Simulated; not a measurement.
# Zn5Ba, r2SCAN with spin-orbit coupling: a self-consistent calculation at fixed positions

Program: an electronic-structure code (development build), plane waves with its own PAW datasets. The cell is a known structure type with other elements put in, at an estimated volume. It was generated, and needn't be a real material.

## Input

Lengths are in Å, energies in eV and positions fractional. Keys for the starting density, mixing and convergence are left out.

```yaml
crystal:
  lattice:
    - [5.281996, 0.0, 0.0]
    - [-2.640998, 4.574345, 0.0]
    - [0.0, 0.0, 4.333969]
  atoms:
    - { symbol: Zn, position: [0.5, 0.0, 0.5] }
    - { symbol: Zn, position: [0.5, 0.5, 0.5] }
    - { symbol: Zn, position: [0.0, 0.5, 0.5] }
    - { symbol: Ba, position: [0.0, 0.0, 0.0] }
    - { symbol: Zn, position: [0.3333, 0.6667, 0.0] }
    - { symbol: Zn, position: [0.6666, 0.3333, 0.0] }
kpoints:
  mp_grid: { grid: [4, 4, 4], shift: [0.0, 0.0, 0.0] }
magnetization:
  noncollinear: true
  spin_orbit: true
scf:
  occupations: { method: fermi_dirac }
hamiltonian:
  pseudopotentials: { kind: paw_fr }
  xc: r2scan
basis:
  ecutwfc: 500
```

## Result

- Free energy: -22568.9478 eV per cell, -3761.4913 eV per atom (its zero depends on the PAW datasets)
- Energy extrapolated to zero smearing: -22568.9100 eV per cell
- Valence electrons: 70
- k-points at the start of the run: 21
- Spin: spinor wavefunctions, with every site's spin moment under 0.01 μB

Electrons near each atom are the smooth valence density's integral over a sphere (radii in Å: Zn 1.40, Ba 1.40). The spheres may overlap, only waves up to 11 Å⁻¹ are summed, and the values aren't ionic charges.

| Atom | Electrons |
|---|---|
| Zn 1 | 11.44 |
| Zn 2 | 11.44 |
| Zn 3 | 11.44 |
| Ba 4 | 7.53 |
| Zn 5 | 11.43 |
| Zn 6 | 11.43 |

Long-wave Fourier components of the smooth valence density, as the integral over the cell of the density times exp(-iG·r), in electrons:

| h k l | d, Å | Re | Im |
|---|---|---|---|
| 0 1 0 | 4.574 | -14.2 | 0.00 |
| 1 0 0 | 4.574 | -14.2 | 0.00 |
| 1 -1 0 | 4.574 | -14.2 | 0.00 |
| 0 0 1 | 4.334 | -4.24 | 0.00 |
| 0 1 1 | 3.146 | 3.70 | 0.00 |
| 0 1 -1 | 3.146 | 3.70 | 0.00 |
| 1 0 1 | 3.146 | 3.69 | 0.00 |
| 1 0 -1 | 3.146 | 3.69 | 0.00 |
| 1 -1 1 | 3.146 | 3.69 | 0.00 |
| 1 -1 -1 | 3.146 | 3.69 | 0.00 |
| 1 1 0 | 2.641 | 10.4 | 0.00 |
| 1 -2 0 | 2.641 | 10.4 | 0.00 |
| 2 -1 0 | 2.641 | 10.4 | 0.01 |
| 0 2 0 | 2.287 | 15.9 | 0.00 |

This state isn't known to be the ground state.
